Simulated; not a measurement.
# Ba2Ge12, a composed functional: a self-consistent calculation at fixed positions

Program: an electronic-structure code (development build), plane waves with its own PAW datasets. The cell matches entry 4341768 of the Crystallography Open Database, at 0.992 times its volume per atom.

## Input

Lengths are in Å, energies in eV and positions fractional. Keys for the starting density, mixing and convergence are left out.

```yaml
crystal:
  lattice:
    - [2.37823381, 5.37433964, 0.0]
    - [2.37823381, -5.37433964, 0.0]
    - [0.0, 0.0, -12.35245363]
  atoms:
    - { symbol: Ba, position: [0.2696, 0.7304, 0.75] }
    - { symbol: Ba, position: [0.7304, 0.2696, 0.25] }
    - { symbol: Ge, position: [0.249, 0.751, 0.4643] }
    - { symbol: Ge, position: [0.751, 0.249, 0.9643] }
    - { symbol: Ge, position: [0.751, 0.249, 0.5357] }
    - { symbol: Ge, position: [0.249, 0.751, 0.0357] }
    - { symbol: Ge, position: [0.446, 0.554, 0.356] }
    - { symbol: Ge, position: [0.554, 0.446, 0.856] }
    - { symbol: Ge, position: [0.554, 0.446, 0.644] }
    - { symbol: Ge, position: [0.446, 0.554, 0.144] }
    - { symbol: Ge, position: [0.0234, 0.9766, 0.402] }
    - { symbol: Ge, position: [0.9766, 0.0234, 0.902] }
    - { symbol: Ge, position: [0.9766, 0.0234, 0.598] }
    - { symbol: Ge, position: [0.0234, 0.9766, 0.098] }
kpoints:
  mp_grid: { grid: [4, 4, 2], shift: [0.0, 0.0, 0.0] }
magnetization:
  spin_polarized: false
scf:
  occupations: { method: gaussian, width: 0.1353 }
  lower_state_search: "off"
hamiltonian:
  pseudopotentials: { kind: paw }
  xc: { exchange: slater, correlation: pbe }
basis:
  ecutwfc: 420
```

## Result

- Free energy: -61596.4503 eV per cell, -4399.7465 eV per atom (its zero depends on the PAW datasets)
- Energy extrapolated to zero smearing: -61596.4223 eV per cell
- Valence electrons: 188
- k-points at the start of the run: 14
- Spin: not polarised

Electrons near each atom are the smooth valence density's integral over a sphere (radii in Å: Ba 1.40, Ge 1.40). The spheres may overlap, only waves up to 11 Å⁻¹ are summed, and the values aren't ionic charges.

| Atom | Electrons |
|---|---|
| Ba 1 | 7.37 |
| Ba 2 | 7.37 |
| Ge 3 | 13.05 |
| Ge 4 | 13.05 |
| Ge 5 | 13.05 |
| Ge 6 | 13.05 |
| Ge 7 | 12.98 |
| Ge 8 | 12.98 |
| Ge 9 | 12.98 |
| Ge 10 | 12.98 |
| Ge 11 | 13.01 |
| Ge 12 | 13.01 |
| Ge 13 | 13.01 |
| Ge 14 | 13.01 |

Long-wave Fourier components of the smooth valence density, as its integral over the cell times exp(-iG·r), in electrons:

| h k l | d, Å | Re | Im |
|---|---|---|---|
| 0 0 2 | 6.176 | 35.4 | 0.00 |
| 1 -1 0 | 5.374 | 22.8 | 0.00 |
| 1 -1 1 | 4.928 | 12.3 | 0.00 |
| 1 -1 -1 | 4.928 | -12.3 | 0.00 |
| 0 1 0 | 4.350 | 0.97 | 0.00 |
| 1 0 0 | 4.350 | 0.97 | 0.00 |
| 0 1 1 | 4.103 | 14.9 | 0.00 |
| 0 1 -1 | 4.103 | -14.9 | 0.00 |
| 1 0 1 | 4.103 | -14.9 | 0.00 |
| 1 0 -1 | 4.103 | 14.9 | 0.00 |
| 1 -1 2 | 4.054 | -24.0 | 0.00 |
| 1 -1 -2 | 4.054 | -24.0 | 0.00 |
| 0 1 2 | 3.556 | 24.6 | 0.00 |
| 0 1 -2 | 3.556 | 24.6 | 0.00 |

This state isn't known to be the ground state.
